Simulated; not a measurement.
# S8Y4K2Cu2, a composed functional: a self-consistent calculation at fixed positions

Program: an electronic-structure code (development build), plane waves with its own PAW datasets. The cell is a slab in vacuum. It was generated, and needn't be a real material.

## Input

Lengths are in Å, energies in eV and positions fractional. Keys for the starting density, mixing and convergence are left out.

```yaml
crystal:
  lattice:
    - [7.024096, 0.0, 0.0]
    - [0.132043, 13.758827, 0.0]
    - [0.0, 0.0, 20.52482637]
  atoms:
    - { symbol: S, position: [0.532441, 0.391345, 0.49389087] }
    - { symbol: S, position: [0.702865, 0.889021, 0.57634162] }
    - { symbol: S, position: [0.673951, 0.605908, 0.58586739] }
    - { symbol: S, position: [0.554033, 0.11252, 0.49786356] }
    - { symbol: "Y", position: [0.387156, 0.925729, 0.51763457] }
    - { symbol: "Y", position: [0.883864, 0.43788, 0.5613887] }
    - { symbol: "Y", position: [0.875065, 0.065696, 0.55886739] }
    - { symbol: "Y", position: [0.349678, 0.568287, 0.51441486] }
    - { symbol: S, position: [0.041258, 0.007506, 0.44225092] }
    - { symbol: S, position: [0.061056, 0.507004, 0.44310562] }
    - { symbol: K, position: [0.847152, 0.746217, 0.47013291] }
    - { symbol: K, position: [0.25186, 0.249821, 0.41762585] }
    - { symbol: S, position: [0.247921, 0.757187, 0.53096369] }
    - { symbol: S, position: [0.990216, 0.24243, 0.55753634] }
    - { symbol: Cu, position: [0.347234, 0.749822, 0.41413261] }
    - { symbol: Cu, position: [0.735871, 0.246334, 0.48195111] }
kpoints:
  mp_grid: { grid: [3, 2, 1], shift: [0.0, 0.0, 0.0] }
magnetization:
  spin_polarized: false
scf:
  occupations: { method: fermi_dirac }
  lower_state_search: "off"
hamiltonian:
  pseudopotentials: { kind: paw }
  xc:
    exchange: { pbe: { weight: 1.0, kappa: 0.818, mu: 0.2595 } }
    correlation: pbesol
efield:
  axis: 3
  dipole_correction: true
  amplitude: -0.067
basis:
  ecutwfc: 420
```

## Result

- Free energy: -39231.9066 eV per cell, -2451.9942 eV per atom (its zero depends on the PAW datasets)
- Energy extrapolated to zero smearing: -39231.7448 eV per cell
- Valence electrons: 148
- k-points at the start of the run: 4
- Spin: not polarised

Electrons near each atom are the smooth valence density's integral over a sphere (radii in Å: S 1.32, Y 1.40, K 1.40, Cu 1.40). The spheres may overlap, only waves up to 11 Å⁻¹ are summed, and the values aren't ionic charges.

| Atom | Electrons |
|---|---|
| S 1 | 5.25 |
| S 2 | 5.30 |
| S 3 | 5.21 |
| S 4 | 5.33 |
| Y 5 | 8.79 |
| Y 6 | 8.70 |
| Y 7 | 8.86 |
| Y 8 | 8.77 |
| S 9 | 5.13 |
| S 10 | 5.22 |
| K 11 | 7.83 |
| K 12 | 7.79 |
| S 13 | 5.34 |
| S 14 | 5.36 |
| Cu 15 | 18.07 |
| Cu 16 | 18.43 |

Long-wave Fourier components of the smooth valence density, as its integral over the cell times exp(-iG·r), in electrons:

| h k l | d, Å | Re | Im |
|---|---|---|---|
| 0 0 1 | 20.525 | -137 | -3.17 |
| 0 1 0 | 13.759 | 0.30 | 0.89 |
| 0 1 1 | 11.429 | 3.44 | 0.88 |
| 0 1 -1 | 11.429 | -4.39 | 1.06 |
| 0 0 2 | 10.262 | 109 | 5.47 |
| 0 1 2 | 8.226 | -5.69 | -5.87 |
| 0 1 -2 | 8.226 | 7.40 | -5.66 |
| 1 0 0 | 7.024 | -5.43 | 5.73 |
| 0 2 0 | 6.879 | -23.1 | -2.16 |
| 0 0 3 | 6.842 | -70.8 | -6.08 |
| 1 0 1 | 6.645 | -11.1 | -2.16 |
| 1 0 -1 | 6.645 | 21.6 | -11.2 |
| 0 2 1 | 6.523 | 20.7 | 17.7 |
| 0 2 -1 | 6.523 | 21.1 | -13.9 |

This state isn't known to be the ground state.
